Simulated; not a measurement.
# Cl2Au2, PBE: a self-consistent calculation at fixed positions

Program: an electronic-structure code (development build), plane waves with its own PAW datasets. The cell is a known structure type with other elements put in, then strained and with its atoms displaced. It was generated, and needn't be a real material.

## Input

Lengths are in Å, energies in eV and positions fractional. Keys for the starting density, mixing and convergence are left out.

```yaml
crystal:
  lattice:
    - [3.10528, -0.000797, 0.015998]
    - [-0.000797, 3.097753, 0.027379]
    - [0.016987, 0.029073, 3.312302]
  atoms:
    - { symbol: Cl, position: [0.048027, 0.440785, 0.438109] }
    - { symbol: Cl, position: [0.467452, 0.012317, 0.531883] }
    - { symbol: Au, position: [0.996585, 0.980722, 0.985627] }
    - { symbol: Au, position: [0.481912, 0.524882, 0.966057] }
kpoints:
  mp_grid: { grid: [6, 6, 5], shift: [0.0, 0.5, 0.5] }
magnetization:
  spin_polarized: false
scf:
  occupations: { method: fermi_dirac, width: 0.131 }
  lower_state_search: "off"
hamiltonian:
  pseudopotentials: { kind: paw }
  xc: pbe
basis:
  ecutwfc: 420
```

## Result

- Free energy: -28415.3389 eV per cell, -7103.8347 eV per atom (its zero depends on the PAW datasets)
- Energy extrapolated to zero smearing: -28415.3040 eV per cell
- Valence electrons: 52
- k-points at the start of the run: 90
- Spin: not polarised

Electrons near each atom are the smooth valence density's integral over a sphere (radii in Å: Cl 1.28, Au 1.40). The spheres may overlap, only waves up to 11 Å⁻¹ are summed, and the values aren't ionic charges.

| Atom | Electrons |
|---|---|
| Cl 1 | 8.77 |
| Cl 2 | 8.83 |
| Au 3 | 21.24 |
| Au 4 | 21.28 |

Long-wave Fourier components of the smooth valence density, as the integral over the cell of the density times exp(-iG·r), in electrons:

| h k l | d, Å | Re | Im |
|---|---|---|---|
| 0 0 1 | 3.312 | 17.3 | 3.09 |
| 1 0 0 | 3.105 | -0.01 | -2.92 |
| 0 1 0 | 3.097 | 0.30 | 1.74 |
| 0 1 1 | 2.282 | -0.68 | 3.47 |
| 1 0 1 | 2.277 | 0.43 | -2.03 |
| 1 0 -1 | 2.254 | 0.33 | 2.44 |
| 0 1 -1 | 2.243 | 0.58 | 3.02 |
| 1 -1 0 | 2.194 | 12.6 | 2.07 |
| 1 1 0 | 2.192 | 12.4 | 0.42 |
| 1 1 1 | 1.845 | 14.2 | 2.88 |
| 1 -1 -1 | 1.833 | 13.6 | -1.25 |
| 1 -1 1 | 1.825 | 13.6 | 2.53 |
| 1 1 -1 | 1.812 | 13.7 | -1.19 |
| 0 0 2 | 1.656 | 10.4 | 3.12 |

This state isn't known to be the ground state.
